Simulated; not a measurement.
# H3YNi, PBE: a self-consistent calculation at fixed positions

Program: an electronic-structure code (development build), plane waves with its own PAW datasets. The cell is a known structure type with other elements put in, then strained and with its atoms displaced. It was generated, and needn't be a real material.

## Input

Lengths are in Å, energies in eV and positions fractional. Keys for the starting density, mixing and convergence are left out.

```yaml
crystal:
  lattice:
    - [3.596685, 0.047838, -0.008336]
    - [0.047838, 3.563989, -0.014513]
    - [-0.008336, -0.014513, 3.587705]
  atoms:
    - { symbol: H, position: [0.510145, 0.99737, 0.009077] }
    - { symbol: H, position: [0.002724, 0.499307, 0.006492] }
    - { symbol: H, position: [0.975106, 0.008359, 0.528521] }
    - { symbol: "Y", position: [0.471224, 0.466133, 0.522316] }
    - { symbol: Ni, position: [0.026319, 0.025955, 0.030512] }
kpoints:
  mp_grid: { grid: [5, 5, 5], shift: [0.0, 0.5, 0.0] }
magnetization:
  spin_polarized: false
scf:
  occupations: { method: fermi_dirac }
  lower_state_search: "off"
hamiltonian:
  pseudopotentials: { kind: paw }
  xc: pbe
basis:
  ecutwfc: 420
```

## Result

- Free energy: -9738.2280 eV per cell, -1947.6456 eV per atom (its zero depends on the PAW datasets)
- Energy extrapolated to zero smearing: -9738.2176 eV per cell
- Valence electrons: 32
- k-points at the start of the run: 63
- Spin: not polarised

Electrons near each atom are the smooth valence density's integral over a sphere (radii in Å: H 0.66, Y 1.40, Ni 1.38). The spheres may overlap, only waves up to 11 Å⁻¹ are summed, and the values aren't ionic charges.

| Atom | Electrons |
|---|---|
| H 1 | 0.67 |
| H 2 | 0.67 |
| H 3 | 0.67 |
| Y 4 | 8.92 |
| Ni 5 | 17.97 |

Long-wave Fourier components of the smooth valence density, as its integral over the cell times exp(-iG·r), in electrons:

| h k l | d, Å | Re | Im |
|---|---|---|---|
| 1 0 0 | 3.596 | 9.07 | -3.46 |
| 0 0 1 | 3.588 | 8.97 | -1.87 |
| 0 1 0 | 3.563 | 9.13 | -3.80 |
| 1 1 0 | 2.565 | 15.2 | -2.33 |
| 1 0 -1 | 2.545 | 15.9 | 1.48 |
| 0 1 -1 | 2.538 | 15.8 | 1.75 |
| 1 0 1 | 2.534 | 15.3 | -4.15 |
| 0 1 1 | 2.518 | 15.2 | -3.89 |
| 1 -1 0 | 2.498 | 15.9 | 0.02 |
| 1 1 -1 | 2.096 | 6.70 | -3.22 |
| 1 1 1 | 2.078 | 5.01 | -6.03 |
| 1 -1 1 | 2.052 | 6.19 | -1.47 |
| 1 -1 -1 | 2.047 | 6.20 | 1.52 |
| 2 0 0 | 1.798 | 12.1 | -2.26 |

This state isn't known to be the ground state.
